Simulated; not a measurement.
# SrFe2Cr2, a composed functional: a self-consistent calculation at fixed positions

Program: an electronic-structure code (development build), plane waves with its own PAW datasets. The cell is a known structure type with other elements put in, at an estimated volume. It was generated, and needn't be a real material.

## Input

Lengths are in Å, energies in eV and positions fractional. Keys for the starting density, mixing and convergence are left out.

```yaml
crystal:
  lattice:
    - [0.0, 3.663444, 0.0]
    - [3.663444, 0.0, 0.0]
    - [1.831722, 1.831722, -5.771257]
  atoms:
    - { symbol: Sr, position: [0.0, 0.0, 0.0] }
    - { symbol: Fe, position: [0.25, 0.75, 0.5] }
    - { symbol: Fe, position: [0.75, 0.25, 0.5] }
    - { symbol: Cr, position: [0.36, 0.36, 0.28] }
    - { symbol: Cr, position: [0.64, 0.64, 0.72] }
kpoints:
  mp_grid: { grid: [5, 5, 3], shift: [0.5, 0.5, 0.5] }
magnetization:
  spin_polarized: false
scf:
  occupations: { method: fermi_dirac }
  lower_state_search: "off"
hamiltonian:
  pseudopotentials: { kind: paw }
  xc: { exchange: pbe, correlation: lyp }
basis:
  ecutwfc: 420
```

## Result

- Free energy: -19258.7842 eV per cell, -3851.7568 eV per atom (its zero depends on the PAW datasets)
- Energy extrapolated to zero smearing: -19258.6974 eV per cell
- Valence electrons: 70
- k-points at the start of the run: 24
- Spin: not polarised

Electrons near each atom are the smooth valence density's integral over a sphere (radii in Å: Sr 1.40, Fe 1.40, Cr 1.40). The spheres may overlap, only waves up to 11 Å⁻¹ are summed, and the values aren't ionic charges.

| Atom | Electrons |
|---|---|
| Sr 1 | 8.25 |
| Fe 2 | 16.45 |
| Fe 3 | 16.45 |
| Cr 4 | 13.94 |
| Cr 5 | 13.94 |

Long-wave Fourier components of the smooth valence density, as its integral over the cell times exp(-iG·r), in electrons:

| h k l | d, Å | Re | Im |
|---|---|---|---|
| 0 0 1 | 5.771 | -25.9 | 0.00 |
| 0 1 0 | 3.492 | -7.65 | 0.00 |
| 0 1 1 | 3.492 | -7.65 | 0.00 |
| 1 0 0 | 3.492 | -7.65 | 0.00 |
| 1 0 1 | 3.492 | -7.65 | 0.00 |
| 0 0 2 | 2.886 | 9.82 | 0.00 |
| 0 1 2 | 2.653 | 19.0 | 0.00 |
| 0 1 -1 | 2.653 | 19.0 | 0.00 |
| 1 0 2 | 2.653 | 19.0 | 0.00 |
| 1 0 -1 | 2.653 | 19.0 | 0.00 |
| 1 1 1 | 2.590 | -0.16 | 0.00 |
| 1 -1 0 | 2.590 | -0.16 | 0.00 |
| 1 1 0 | 2.363 | 19.8 | 0.00 |
| 1 1 2 | 2.363 | 19.8 | 0.00 |

This state isn't known to be the ground state.
